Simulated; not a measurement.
# Se8Cu2K2Er3Lu, a composed functional: a self-consistent calculation at fixed positions

Program: an electronic-structure code (development build), plane waves with its own PAW datasets. The cell is a crystal's, with a point defect. It was generated, and needn't be a real material.

## Input

Lengths are in Å, energies in eV and positions fractional. Keys for the starting density, mixing and convergence are left out.

```yaml
crystal:
  lattice:
    - [4.053679, -0.005709, -0.002002]
    - [2.036503, -6.888044, -0.012306]
    - [0.006974, -0.023272, -14.167821]
  atoms:
    - { symbol: Se, position: [0.410411, 0.123016, 0.756863] }
    - { symbol: Se, position: [0.560069, 0.863912, 0.251877] }
    - { symbol: Cu, position: [0.836075, 0.312957, 0.747898] }
    - { symbol: Cu, position: [0.173135, 0.678945, 0.250087] }
    - { symbol: K, position: [0.100809, 0.764642, 0.755792] }
    - { symbol: K, position: [0.88264, 0.22567, 0.248223] }
    - { symbol: Se, position: [0.71465, 0.532671, 0.892059] }
    - { symbol: Se, position: [0.271385, 0.451018, 0.390466] }
    - { symbol: Se, position: [0.276037, 0.465158, 0.117006] }
    - { symbol: Se, position: [0.731364, 0.536498, 0.605969] }
    - { symbol: Se, position: [0.998739, 0.998087, 0.004588] }
    - { symbol: Se, position: [0.99167, 0.989979, 0.502451] }
    - { symbol: Er, position: [0.605114, 0.735899, 0.057738] }
    - { symbol: Er, position: [0.372306, 0.276049, 0.56634] }
    - { symbol: Lu, position: [0.376532, 0.279807, 0.933518] }
    - { symbol: Er, position: [0.656342, 0.72054, 0.437068] }
kpoints:
  mp_grid: { grid: [5, 3, 2], shift: [0.5, 0.0, 0.5] }
magnetization:
  spin_polarized: false
scf:
  occupations: { method: fermi_dirac }
  lower_state_search: "off"
hamiltonian:
  pseudopotentials: { kind: paw }
  xc:
    exchange: { pbe: { weight: 1.0, kappa: 0.72, mu: 0.2293 } }
    correlation: pbesol
basis:
  ecutwfc: 420
```

## Result

- Free energy: -111289.8729 eV per cell, -6955.6171 eV per atom (its zero depends on the PAW datasets)
- Energy extrapolated to zero smearing: -111288.9959 eV per cell
- Valence electrons: 275
- k-points at the start of the run: 15
- Spin: not polarised

Electrons near each atom are the smooth valence density's integral over a sphere (radii in Å: Se 1.40, Cu 1.40, K 1.40, Er 1.40, Lu 1.40). The spheres may overlap, only waves up to 11 Å⁻¹ are summed, and the values aren't ionic charges.

| Atom | Electrons |
|---|---|
| Se 1 | 15.20 |
| Se 2 | 15.18 |
| Cu 3 | 18.61 |
| Cu 4 | 18.67 |
| K 5 | 7.88 |
| K 6 | 7.90 |
| Se 7 | 15.26 |
| Se 8 | 15.17 |
| Se 9 | 15.15 |
| Se 10 | 15.21 |
| Se 11 | 15.10 |
| Se 12 | 15.06 |
| Er 13 | 20.00 |
| Er 14 | 20.00 |
| Lu 15 | 22.84 |
| Er 16 | 20.01 |

Long-wave Fourier components of the smooth valence density, as its integral over the cell times exp(-iG·r), in electrons:

| h k l | d, Å | Re | Im |
|---|---|---|---|
| 0 0 1 | 14.168 | 2.99 | 1.51 |
| 0 0 2 | 7.084 | 17.3 | 3.23 |
| 0 1 0 | 6.885 | -33.2 | -2.36 |
| 0 1 1 | 6.201 | 61.9 | -1.48 |
| 0 1 -1 | 6.185 | -58.9 | -2.88 |
| 0 1 2 | 4.945 | 4.97 | -0.57 |
| 0 1 -2 | 4.929 | 0.40 | 2.65 |
| 0 0 3 | 4.723 | -1.24 | 5.41 |
| 0 1 3 | 3.901 | 18.9 | -4.67 |
| 1 1 0 | 3.892 | -16.1 | 2.92 |
| 0 1 -3 | 3.889 | -16.9 | 5.61 |
| 1 0 0 | 3.886 | -27.8 | -2.83 |
| 1 1 1 | 3.754 | 23.2 | -2.32 |
| 1 1 -1 | 3.751 | -15.2 | 0.76 |

This state isn't known to be the ground state.
